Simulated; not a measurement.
# MgO2P, PBE: a self-consistent calculation at fixed positions

Program: an electronic-structure code (development build), plane waves with its own PAW datasets. The system is an isolated atom, molecule or cluster in a periodic box.

## Input

Lengths are in Å, energies in eV and positions fractional. Keys for the starting density, mixing and convergence are left out.

```yaml
crystal:
  lattice:
    - [14.162437, 0.0, 0.0]
    - [0.0, 12.660939, 0.0]
    - [0.0, 0.0, 11.308034]
  atoms:
    - { symbol: Mg, position: [0.373851654, 0.581812174, 0.46822024] }
    - { symbol: O, position: [0.510990846, 0.531381576, 0.53177976] }
    - { symbol: P, position: [0.601300943, 0.516411569, 0.495616044] }
    - { symbol: O, position: [0.626148346, 0.418187826, 0.469629071] }
kpoints:
  mp_grid: { grid: [1, 1, 1], shift: [0.0, 0.0, 0.0] }
magnetization:
  spin_polarized: false
scf:
  occupations: { method: gaussian, width: 0.0515 }
  lower_state_search: "off"
hamiltonian:
  pseudopotentials: { kind: paw }
  xc: pbe
total_charge: 1
basis:
  ecutwfc: 420
```

## Result

- Free energy: -3804.2139 eV per cell, -951.0535 eV per atom (its zero depends on the PAW datasets)
- Energy extrapolated to zero smearing: -3804.2139 eV per cell
- Valence electrons: 26
- k-points at the start of the run: 1
- Spin: not polarised

Electrons near each atom are the smooth valence density's integral over a sphere (radii in Å: Mg 1.40, O 0.95, P 1.39). The spheres may overlap, only waves up to 11 Å⁻¹ are summed, and the values aren't ionic charges.

| Atom | Electrons |
|---|---|
| Mg 1 | 8.48 |
| O 2 | 6.03 |
| P 3 | 9.04 |
| O 4 | 5.99 |

Long-wave Fourier components of the smooth valence density, as its integral over the cell times exp(-iG·r), in electrons:

| h k l | d, Å | Re | Im |
|---|---|---|---|
| 1 0 0 | 14.162 | -20.2 | 1.13 |
| 0 1 0 | 12.661 | -23.3 | 2.94 |
| 0 0 1 | 11.308 | -24.8 | -1.80 |
| 1 1 0 | 9.439 | 23.0 | -3.62 |
| 1 -1 0 | 9.439 | 13.4 | 1.26 |
| 1 0 1 | 8.837 | 18.9 | -0.11 |
| 1 0 -1 | 8.837 | 19.6 | -1.89 |
| 0 1 1 | 8.434 | 22.2 | -1.39 |
| 0 1 -1 | 8.434 | 22.2 | -4.23 |
| 1 1 1 | 7.246 | -21.6 | 1.75 |
| 1 1 -1 | 7.246 | -22.3 | 5.03 |
| 1 -1 1 | 7.246 | -12.5 | -0.93 |
| 1 -1 -1 | 7.246 | -13.1 | -1.63 |
| 2 0 0 | 7.081 | 6.85 | -1.78 |

This state isn't known to be the ground state.
